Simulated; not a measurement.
# Lu2Ge4, PBE with spin-orbit coupling: a self-consistent calculation at fixed positions

Program: an electronic-structure code (development build), plane waves with its own PAW datasets. The cell is a known structure type with other elements put in, at an estimated volume. It was generated, and needn't be a real material.

## Input

Lengths are in Å, energies in eV and positions fractional. Keys for the starting density, mixing and convergence are left out.

```yaml
crystal:
  lattice:
    - [4.009627, 0.0, 0.0]
    - [2.004814, -7.88433, 0.0]
    - [0.0, 0.0, -3.872596]
  atoms:
    - { symbol: Lu, position: [0.10358, 0.79284, 0.75] }
    - { symbol: Lu, position: [0.89642, 0.20716, 0.25] }
    - { symbol: Ge, position: [0.7473, 0.5054, 0.75] }
    - { symbol: Ge, position: [0.2527, 0.4946, 0.25] }
    - { symbol: Ge, position: [0.44727, 0.10546, 0.75] }
    - { symbol: Ge, position: [0.55273, 0.89454, 0.25] }
kpoints:
  mp_grid: { grid: [5, 3, 5], shift: [0.0, 0.0, 0.0] }
magnetization:
  noncollinear: true
  spin_orbit: true
scf:
  occupations: { method: cold, width: 0.1208 }
hamiltonian:
  pseudopotentials: { kind: paw_fr }
  xc: pbe
basis:
  ecutwfc: 420
```

## Result

- Free energy: -46682.7775 eV per cell, -7780.4629 eV per atom (its zero depends on the PAW datasets)
- Energy extrapolated to zero smearing: -46682.7768 eV per cell
- Valence electrons: 106
- k-points at the start of the run: 24
- Spin: spinor wavefunctions, with every site's spin moment under 0.01 μB

Electrons near each atom are the smooth valence density's integral over a sphere (radii in Å: Lu 1.40, Ge 1.40). The spheres may overlap, only waves up to 11 Å⁻¹ are summed, and the values aren't ionic charges.

| Atom | Electrons |
|---|---|
| Lu 1 | 22.91 |
| Lu 2 | 22.91 |
| Ge 3 | 12.86 |
| Ge 4 | 12.86 |
| Ge 5 | 13.13 |
| Ge 6 | 13.13 |

Long-wave Fourier components of the smooth valence density, as its integral over the cell times exp(-iG·r), in electrons:

| h k l | d, Å | Re | Im |
|---|---|---|---|
| 0 1 0 | 7.884 | 6.88 | 0.00 |
| 0 2 0 | 3.942 | -6.43 | 0.00 |
| 1 0 0 | 3.886 | 9.91 | 0.00 |
| 1 1 0 | 3.886 | 9.92 | 0.00 |
| 0 1 1 | 3.476 | -23.5 | 0.00 |
| 0 1 -1 | 3.476 | 23.5 | 0.00 |
| 1 -1 0 | 3.188 | -23.1 | 0.00 |
| 1 2 0 | 3.188 | -23.1 | 0.00 |
| 0 2 1 | 2.763 | 2.46 | 0.00 |
| 0 2 -1 | 2.763 | -2.46 | 0.00 |
| 1 0 1 | 2.743 | 7.28 | 0.00 |
| 1 0 -1 | 2.743 | -7.28 | 0.00 |
| 1 1 1 | 2.743 | -7.29 | 0.00 |
| 1 1 -1 | 2.743 | 7.29 | 0.00 |

This state isn't known to be the ground state.
